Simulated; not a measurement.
# Ho2BaNiO5, a composed functional: a self-consistent calculation at fixed positions

Program: an electronic-structure code (development build), plane waves with its own PAW datasets. The cell is strained, with displaced atoms. It was generated, and needn't be a real material.

## Input

Lengths are in Å, energies in eV and positions fractional. Keys for the starting density, mixing and convergence are left out.

```yaml
crystal:
  lattice:
    - [-0.018778, 5.624455, 0.128777]
    - [3.769385, -0.0123, 0.044245]
    - [1.808889, 2.679461, -5.447473]
  atoms:
    - { symbol: Ho, position: [0.215325, 0.708204, 0.595375] }
    - { symbol: Ho, position: [0.781425, 0.303079, 0.393408] }
    - { symbol: Ba, position: [0.478601, 0.513134, 0.012008] }
    - { symbol: Ni, position: [0.014286, 0.082277, 0.987074] }
    - { symbol: O, position: [0.408913, 0.138952, 0.683935] }
    - { symbol: O, position: [0.895398, 0.167078, 0.717964] }
    - { symbol: O, position: [0.578853, 0.909108, 0.27669] }
    - { symbol: O, position: [0.090617, 0.86637, 0.308104] }
    - { symbol: O, position: [0.035791, 0.538643, 0.952298] }
kpoints:
  mp_grid: { grid: [4, 5, 3], shift: [0.5, 0.5, 0.0] }
magnetization:
  spin_polarized: false
scf:
  occupations: { method: gaussian, width: 0.0119 }
  lower_state_search: standard
hamiltonian:
  pseudopotentials: { kind: paw }
  xc: { exchange: r2scan, correlation: pbe }
basis:
  ecutwfc: 500
```

## Result

- Free energy: -37313.8577 eV per cell, -4145.9842 eV per atom (its zero depends on the PAW datasets)
- Energy extrapolated to zero smearing: -37313.8570 eV per cell
- Valence electrons: 100
- k-points at the start of the run: 30
- Spin: not polarised

Electrons near each atom are the smooth valence density's integral over a sphere (radii in Å: Ho 1.40, Ba 1.40, Ni 1.38, O 0.95). The spheres may overlap, only waves up to 11 Å⁻¹ are summed, and the values aren't ionic charges.

| Atom | Electrons |
|---|---|
| Ho 1 | 19.37 |
| Ho 2 | 19.06 |
| Ba 3 | 7.44 |
| Ni 4 | 18.46 |
| O 5 | 5.76 |
| O 6 | 5.68 |
| O 7 | 5.73 |
| O 8 | 5.72 |
| O 9 | 5.97 |

Long-wave Fourier components of the smooth valence density, as its integral over the cell times exp(-iG·r), in electrons:

| h k l | d, Å | Re | Im |
|---|---|---|---|
| 0 0 1 | 5.529 | -6.60 | 1.31 |
| 1 0 0 | 5.105 | 21.6 | -3.44 |
| 1 0 1 | 4.920 | 28.6 | 2.22 |
| 0 1 0 | 3.593 | 7.83 | -7.09 |
| 0 1 1 | 3.541 | 4.15 | -7.00 |
| 1 0 -1 | 3.149 | -6.11 | -4.36 |
| 1 -1 0 | 3.141 | -19.1 | 4.67 |
| 1 1 1 | 3.119 | -15.2 | -6.56 |
| 1 0 2 | 3.019 | -8.99 | 2.31 |
| 2 0 1 | 2.810 | 28.3 | -1.75 |
| 1 1 0 | 2.771 | 31.8 | -5.42 |
| 0 0 2 | 2.764 | 12.6 | 4.08 |
| 1 -1 -1 | 2.737 | 33.4 | 8.08 |
| 1 -1 1 | 2.724 | 28.9 | 9.02 |

This state isn't known to be the ground state.
